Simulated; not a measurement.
# Lu2K2Na8, a composed functional: a self-consistent calculation at fixed positions

Program: an electronic-structure code (development build), plane waves with its own PAW datasets. The cell is a known structure type with other elements put in, at an estimated volume. It was generated, and needn't be a real material.

## Input

Lengths are in Å, energies in eV and positions fractional. Keys for the starting density, mixing and convergence are left out.

```yaml
crystal:
  lattice:
    - [6.335703, 0.0, 0.0]
    - [0.0, 6.335703, 0.0]
    - [0.0, 0.0, 8.012407]
  atoms:
    - { symbol: Lu, position: [0.25, 0.25, 0.5] }
    - { symbol: Lu, position: [0.75, 0.75, 0.5] }
    - { symbol: K, position: [0.25, 0.25, 0.0] }
    - { symbol: K, position: [0.75, 0.75, 0.0] }
    - { symbol: Na, position: [0.60778, 0.10778, 0.28475] }
    - { symbol: Na, position: [0.39222, 0.60778, 0.28475] }
    - { symbol: Na, position: [0.89222, 0.39222, 0.28475] }
    - { symbol: Na, position: [0.10778, 0.89222, 0.28475] }
    - { symbol: Na, position: [0.60778, 0.39222, 0.71525] }
    - { symbol: Na, position: [0.39222, 0.89222, 0.71525] }
    - { symbol: Na, position: [0.89222, 0.10778, 0.71525] }
    - { symbol: Na, position: [0.10778, 0.60778, 0.71525] }
kpoints:
  mp_grid: { grid: [3, 3, 3], shift: [0.0, 0.0, 0.0] }
magnetization:
  spin_polarized: false
scf:
  occupations: { method: fermi_dirac }
  lower_state_search: "off"
hamiltonian:
  pseudopotentials: { kind: paw }
  xc: { exchange: r2scan, correlation: pbe }
basis:
  ecutwfc: 500
```

## Result

- Free energy: -44467.2981 eV per cell, -3705.6082 eV per atom (its zero depends on the PAW datasets)
- Energy extrapolated to zero smearing: -44467.1456 eV per cell
- Valence electrons: 140
- k-points at the start of the run: 6
- Spin: not polarised

Electrons near each atom are the smooth valence density's integral over a sphere (radii in Å: Lu 1.40, K 1.40, Na 1.40). The spheres may overlap, only waves up to 11 Å⁻¹ are summed, and the values aren't ionic charges.

| Atom | Electrons |
|---|---|
| Lu 1 | 22.79 |
| Lu 2 | 22.79 |
| K 3 | 7.89 |
| K 4 | 7.89 |
| Na 5 | 8.43 |
| Na 6 | 8.43 |
| Na 7 | 8.43 |
| Na 8 | 8.43 |
| Na 9 | 8.43 |
| Na 10 | 8.43 |
| Na 11 | 8.43 |
| Na 12 | 8.43 |

Long-wave Fourier components of the smooth valence density, as its integral over the cell times exp(-iG·r), in electrons:

| h k l | d, Å | Re | Im |
|---|---|---|---|
| 0 0 1 | 8.012 | -45.6 | 0.00 |
| 1 1 0 | 4.480 | -30.3 | 0.00 |
| 1 -1 0 | 4.480 | 30.3 | 0.00 |
| 0 0 2 | 4.006 | -1.78 | 0.00 |
| 1 1 1 | 3.910 | 21.6 | 0.00 |
| 1 1 -1 | 3.910 | 21.6 | 0.00 |
| 1 -1 1 | 3.910 | -21.6 | 0.00 |
| 1 -1 -1 | 3.910 | -21.6 | 0.00 |
| 0 2 0 | 3.168 | -33.9 | 0.00 |
| 2 0 0 | 3.168 | -33.9 | 0.00 |
| 1 1 2 | 2.986 | -62.7 | 0.00 |
| 1 1 -2 | 2.986 | -62.7 | 0.00 |
| 1 -1 2 | 2.986 | 62.7 | 0.00 |
| 1 -1 -2 | 2.986 | 62.7 | 0.00 |

This state isn't known to be the ground state.
